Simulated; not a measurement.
# S8H6Sc, PBE: a self-consistent calculation at fixed positions

Program: an electronic-structure code (development build), plane waves with its own PAW datasets. The cell is a known structure type with other elements put in, at an estimated volume. It was generated, and needn't be a real material.

## Input

Lengths are in Å, energies in eV and positions fractional. Keys for the starting density, mixing and convergence are left out.

```yaml
crystal:
  lattice:
    - [5.978977, 0.0, 0.0]
    - [0.065319, 5.978619, 0.0]
    - [0.065319, 0.064612, 5.97827]
  atoms:
    - { symbol: S, position: [0.2397, 0.2397, 0.2397] }
    - { symbol: S, position: [0.7603, 0.7603, 0.7603] }
    - { symbol: S, position: [0.3772, 0.1266, 0.7468] }
    - { symbol: S, position: [0.7468, 0.3772, 0.1266] }
    - { symbol: S, position: [0.1266, 0.7468, 0.3772] }
    - { symbol: S, position: [0.6228, 0.8734, 0.2532] }
    - { symbol: S, position: [0.2532, 0.6228, 0.8734] }
    - { symbol: S, position: [0.8734, 0.2532, 0.6228] }
    - { symbol: H, position: [0.225, 0.41815, 0.56046] }
    - { symbol: H, position: [0.56046, 0.225, 0.41815] }
    - { symbol: H, position: [0.41815, 0.56046, 0.225] }
    - { symbol: H, position: [0.775, 0.58185, 0.43954] }
    - { symbol: H, position: [0.43954, 0.775, 0.58185] }
    - { symbol: H, position: [0.58185, 0.43954, 0.775] }
    - { symbol: Sc, position: [0.0, 0.0, 0.0] }
kpoints:
  mp_grid: { grid: [3, 3, 3], shift: [0.0, 0.0, 0.0] }
magnetization:
  spin_polarized: false
scf:
  occupations: { method: fermi_dirac }
  lower_state_search: "off"
hamiltonian:
  pseudopotentials: { kind: paw }
  xc: pbe
basis:
  ecutwfc: 420
```

## Result

- Free energy: -9435.0214 eV per cell, -629.0014 eV per atom (its zero depends on the PAW datasets)
- Energy extrapolated to zero smearing: -9434.8443 eV per cell
- Valence electrons: 65
- k-points at the start of the run: 6
- Spin: not polarised

Electrons near each atom are the smooth valence density's integral over a sphere (radii in Å: S 1.32, H 0.66, Sc 1.40). The spheres may overlap, only waves up to 11 Å⁻¹ are summed, and the values aren't ionic charges.

| Atom | Electrons |
|---|---|
| S 1 | 5.00 |
| S 2 | 5.00 |
| S 3 | 4.94 |
| S 4 | 4.94 |
| S 5 | 4.94 |
| S 6 | 4.94 |
| S 7 | 4.94 |
| S 8 | 4.94 |
| H 9 | 0.42 |
| H 10 | 0.42 |
| H 11 | 0.42 |
| H 12 | 0.42 |
| H 13 | 0.42 |
| H 14 | 0.42 |
| Sc 15 | 9.51 |

Long-wave Fourier components of the smooth valence density, as its integral over the cell times exp(-iG·r), in electrons:

| h k l | d, Å | Re | Im |
|---|---|---|---|
| 0 0 1 | 5.978 | 6.69 | 0.00 |
| 0 1 0 | 5.978 | 6.69 | 0.00 |
| 1 0 0 | 5.978 | 6.69 | 0.00 |
| 0 1 1 | 4.250 | 4.20 | 0.00 |
| 1 0 1 | 4.250 | 4.20 | 0.00 |
| 1 1 0 | 4.250 | 4.20 | 0.00 |
| 0 1 -1 | 4.205 | 5.25 | 0.00 |
| 1 -1 0 | 4.205 | 5.25 | 0.00 |
| 1 0 -1 | 4.205 | 5.25 | 0.00 |
| 1 1 1 | 3.490 | 6.80 | 0.00 |
| 1 -1 1 | 3.439 | 7.93 | 0.00 |
| 1 -1 -1 | 3.439 | 7.93 | 0.00 |
| 1 1 -1 | 3.439 | 7.93 | 0.00 |
| 0 0 2 | 2.989 | -3.43 | 0.00 |

This state isn't known to be the ground state.
